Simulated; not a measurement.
# Pb2Ag4Zr2Se8, a composed functional: a self-consistent calculation at fixed positions

Program: an electronic-structure code (development build), plane waves with its own PAW datasets. The cell is a known structure type with other elements put in, at an estimated volume. It was generated, and needn't be a real material.

## Input

Lengths are in Å, energies in eV and positions fractional. Keys for the starting density, mixing and convergence are left out.

```yaml
crystal:
  lattice:
    - [0.0, 8.257292, 0.0]
    - [7.751811, -4.128646, 0.0]
    - [2.228015, 0.0, -6.465486]
  atoms:
    - { symbol: Pb, position: [0.6229, 0.0, 0.75] }
    - { symbol: Pb, position: [0.3771, 0.0, 0.25] }
    - { symbol: Ag, position: [0.62243, 0.49646, 0.77034] }
    - { symbol: Ag, position: [0.12597, 0.50354, 0.72966] }
    - { symbol: Ag, position: [0.37757, 0.50354, 0.22966] }
    - { symbol: Ag, position: [0.87403, 0.49646, 0.27034] }
    - { symbol: Zr, position: [0.1238, 0.0, 0.75] }
    - { symbol: Zr, position: [0.8762, 0.0, 0.25] }
    - { symbol: Se, position: [0.20439, 0.19976, 0.99685] }
    - { symbol: Se, position: [0.00463, 0.80024, 0.50315] }
    - { symbol: Se, position: [0.79561, 0.80024, 0.00315] }
    - { symbol: Se, position: [0.99537, 0.19976, 0.49685] }
    - { symbol: Se, position: [0.45327, 0.21782, 0.5321] }
    - { symbol: Se, position: [0.23545, 0.78218, 0.9679] }
    - { symbol: Se, position: [0.54673, 0.78218, 0.4679] }
    - { symbol: Se, position: [0.76455, 0.21782, 0.0321] }
kpoints:
  mp_grid: { grid: [3, 3, 3], shift: [0.0, 0.0, 0.0] }
magnetization:
  spin_polarized: false
scf:
  occupations: { method: fermi_dirac }
  lower_state_search: "off"
hamiltonian:
  pseudopotentials: { kind: paw }
  xc:
    exchange: { pbe: { weight: 1.0, kappa: 1.081, mu: 0.1772 } }
    correlation: pbe
basis:
  ecutwfc: 420
```

## Result

- Free energy: -105836.3157 eV per cell, -6614.7697 eV per atom (its zero depends on the PAW datasets)
- Energy extrapolated to zero smearing: -105836.3064 eV per cell
- Valence electrons: 256
- k-points at the start of the run: 10
- Spin: not polarised

Electrons near each atom are the smooth valence density's integral over a sphere (radii in Å: Pb 1.40, Ag 1.40, Zr 1.40, Se 1.40). The spheres may overlap, only waves up to 11 Å⁻¹ are summed, and the values aren't ionic charges.

| Atom | Electrons |
|---|---|
| Pb 1 | 11.92 |
| Pb 2 | 11.92 |
| Ag 3 | 17.75 |
| Ag 4 | 17.75 |
| Ag 5 | 17.75 |
| Ag 6 | 17.75 |
| Zr 7 | 10.08 |
| Zr 8 | 10.08 |
| Se 9 | 15.10 |
| Se 10 | 15.10 |
| Se 11 | 15.10 |
| Se 12 | 15.10 |
| Se 13 | 15.03 |
| Se 14 | 15.03 |
| Se 15 | 15.03 |
| Se 16 | 15.03 |

Long-wave Fourier components of the smooth valence density, as its integral over the cell times exp(-iG·r), in electrons:

| h k l | d, Å | Re | Im |
|---|---|---|---|
| 0 1 0 | 7.329 | 5.49 | 0.00 |
| 1 0 0 | 7.194 | 8.95 | 0.00 |
| 1 -1 0 | 7.194 | 8.95 | 0.00 |
| 1 0 1 | 5.244 | 8.48 | 0.00 |
| 1 -1 -1 | 5.244 | -8.48 | 0.00 |
| 1 0 -1 | 4.467 | -2.68 | 0.00 |
| 1 -1 1 | 4.467 | 2.68 | 0.00 |
| 1 1 0 | 4.205 | -0.42 | 0.00 |
| 1 -2 0 | 4.205 | -0.42 | 0.00 |
| 2 -1 0 | 4.129 | -6.17 | 0.00 |
| 1 1 1 | 4.088 | 4.55 | 0.00 |
| 1 -2 -1 | 4.088 | -4.55 | 0.00 |
| 0 2 0 | 3.664 | 4.70 | 0.00 |
| 2 0 0 | 3.597 | 1.40 | 0.00 |

This state isn't known to be the ground state.
